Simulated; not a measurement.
# FeSnAg2Sr4, a composed functional: a self-consistent calculation at fixed positions

Program: an electronic-structure code (development build), plane waves with its own PAW datasets. The cell is a known structure type with other elements put in, at an estimated volume. It was generated, and needn't be a real material.

## Input

Lengths are in Å, energies in eV and positions fractional. Keys for the starting density, mixing and convergence are left out.

```yaml
crystal:
  lattice:
    - [0.0, 6.256754, 0.0]
    - [6.256754, 0.0, 0.0]
    - [3.128377, 3.128377, -5.973347]
  atoms:
    - { symbol: Fe, position: [0.0, 0.0, 0.0] }
    - { symbol: Sn, position: [0.5, 0.5, 0.0] }
    - { symbol: Ag, position: [0.25, 0.75, 0.5] }
    - { symbol: Ag, position: [0.75, 0.25, 0.5] }
    - { symbol: Sr, position: [0.377, 0.377, 0.736] }
    - { symbol: Sr, position: [0.623, 0.113, 0.264] }
    - { symbol: Sr, position: [0.887, 0.887, 0.736] }
    - { symbol: Sr, position: [0.113, 0.623, 0.264] }
kpoints:
  mp_grid: { grid: [3, 3, 3], shift: [0.0, 0.0, 0.5] }
magnetization:
  spin_polarized: false
scf:
  occupations: { method: cold, width: 0.25 }
  lower_state_search: "off"
hamiltonian:
  pseudopotentials: { kind: paw }
  xc: { exchange: rpbe, correlation: lda }
basis:
  ecutwfc: 420
```

## Result

- Free energy: -40271.7077 eV per cell, -5033.9635 eV per atom (its zero depends on the PAW datasets)
- Energy extrapolated to zero smearing: -40271.7168 eV per cell
- Valence electrons: 108
- k-points at the start of the run: 6
- Spin: not polarised

Electrons near each atom are the smooth valence density's integral over a sphere (radii in Å: Fe 1.40, Sn 1.40, Ag 1.40, Sr 1.40). The spheres may overlap, only waves up to 11 Å⁻¹ are summed, and the values aren't ionic charges.

| Atom | Electrons |
|---|---|
| Fe 1 | 15.55 |
| Sn 2 | 12.61 |
| Ag 3 | 18.40 |
| Ag 4 | 18.40 |
| Sr 5 | 8.35 |
| Sr 6 | 8.35 |
| Sr 7 | 8.35 |
| Sr 8 | 8.35 |

Long-wave Fourier components of the smooth valence density, as its integral over the cell times exp(-iG·r), in electrons:

| h k l | d, Å | Re | Im |
|---|---|---|---|
| 0 0 1 | 5.973 | -9.86 | 0.00 |
| 0 1 0 | 5.543 | 3.30 | 0.00 |
| 0 1 1 | 5.543 | 3.30 | 0.00 |
| 1 0 0 | 5.543 | 3.30 | 0.00 |
| 1 0 1 | 5.543 | 3.30 | 0.00 |
| 1 1 1 | 4.424 | -6.75 | 0.00 |
| 1 -1 0 | 4.424 | -6.75 | 0.00 |
| 1 1 0 | 3.555 | 50.4 | 22.0 |
| 1 1 2 | 3.555 | 50.4 | -22.0 |
| 1 -1 1 | 3.555 | 50.4 | 22.0 |
| 1 -1 -1 | 3.555 | 50.4 | -22.0 |
| 0 1 2 | 3.360 | 2.76 | 0.00 |
| 0 1 -1 | 3.360 | 2.76 | 0.00 |
| 1 0 2 | 3.360 | 2.76 | 0.00 |

This state isn't known to be the ground state.
